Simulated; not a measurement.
# HBr, r2SCAN +U: a self-consistent calculation at fixed positions

Program: an electronic-structure code (development build), plane waves with its own PAW datasets. The cell is a known structure type with other elements put in, at an estimated volume. It was generated, and needn't be a real material.

## Input

Lengths are in Å, energies in eV and positions fractional. Keys for the starting density, mixing and convergence are left out.

```yaml
crystal:
  lattice:
    - [0.0, 2.599268, 2.599268]
    - [2.599268, 0.0, 2.599268]
    - [2.599268, 2.599268, 0.0]
  atoms:
    - { symbol: H, position: [0.25, 0.25, 0.25] }
    - { symbol: Br, position: [0.0, 0.0, 0.0] }
kpoints:
  mp_grid: { grid: [6, 6, 6], shift: [0.0, 0.0, 0.0] }
magnetization:
  spin_polarized: false
scf:
  occupations: { method: fermi_dirac, width: 0.0819 }
  lower_state_search: "off"
hamiltonian:
  pseudopotentials: { kind: paw }
  xc: r2scan
  hubbard:
    projectors: all-electron-ortho-atomic
    sites: [{ species: Br, l: p, u_eff: 7.48 }]
basis:
  ecutwfc: 500
```

## Result

- Free energy: -2805.5607 eV per cell, -1402.7803 eV per atom (its zero depends on the PAW datasets)
- Energy extrapolated to zero smearing: -2805.5607 eV per cell
- Valence electrons: 8
- k-points at the start of the run: 16
- Spin: not polarised

Electrons near each atom are the smooth valence density's integral over a sphere (radii in Å: H 0.66, Br 1.40). The spheres may overlap, only waves up to 11 Å⁻¹ are summed, and the values aren't ionic charges.

| Atom | Electrons |
|---|---|
| H 1 | 0.27 |
| Br 2 | 6.10 |

Eigenvalues of the Hubbard occupation matrices (for one spin):

- Br 2 4p: 0.90 0.90 0.90

Long-wave Fourier components of the smooth valence density, as the integral over the cell of the density times exp(-iG·r), in electrons:

| h k l | d, Å | Re | Im |
|---|---|---|---|
| 0 0 1 | 3.001 | 2.89 | -0.37 |
| 0 1 0 | 3.001 | 2.89 | -0.37 |
| 1 0 0 | 3.001 | 2.89 | -0.37 |
| 1 1 1 | 3.001 | 2.89 | 0.37 |
| 0 1 1 | 2.599 | 1.80 | 0.00 |
| 1 0 1 | 2.599 | 1.80 | 0.00 |
| 1 1 0 | 2.599 | 1.80 | 0.00 |
| 0 1 -1 | 1.838 | 0.56 | 0.00 |
| 1 0 -1 | 1.838 | 0.56 | 0.00 |
| 1 1 2 | 1.838 | 0.56 | 0.00 |
| 1 2 1 | 1.838 | 0.56 | 0.00 |
| 1 -1 0 | 1.838 | 0.56 | 0.00 |
| 2 1 1 | 1.838 | 0.56 | 0.00 |
| 0 1 2 | 1.567 | -0.06 | 0.07 |

This state isn't known to be the ground state.
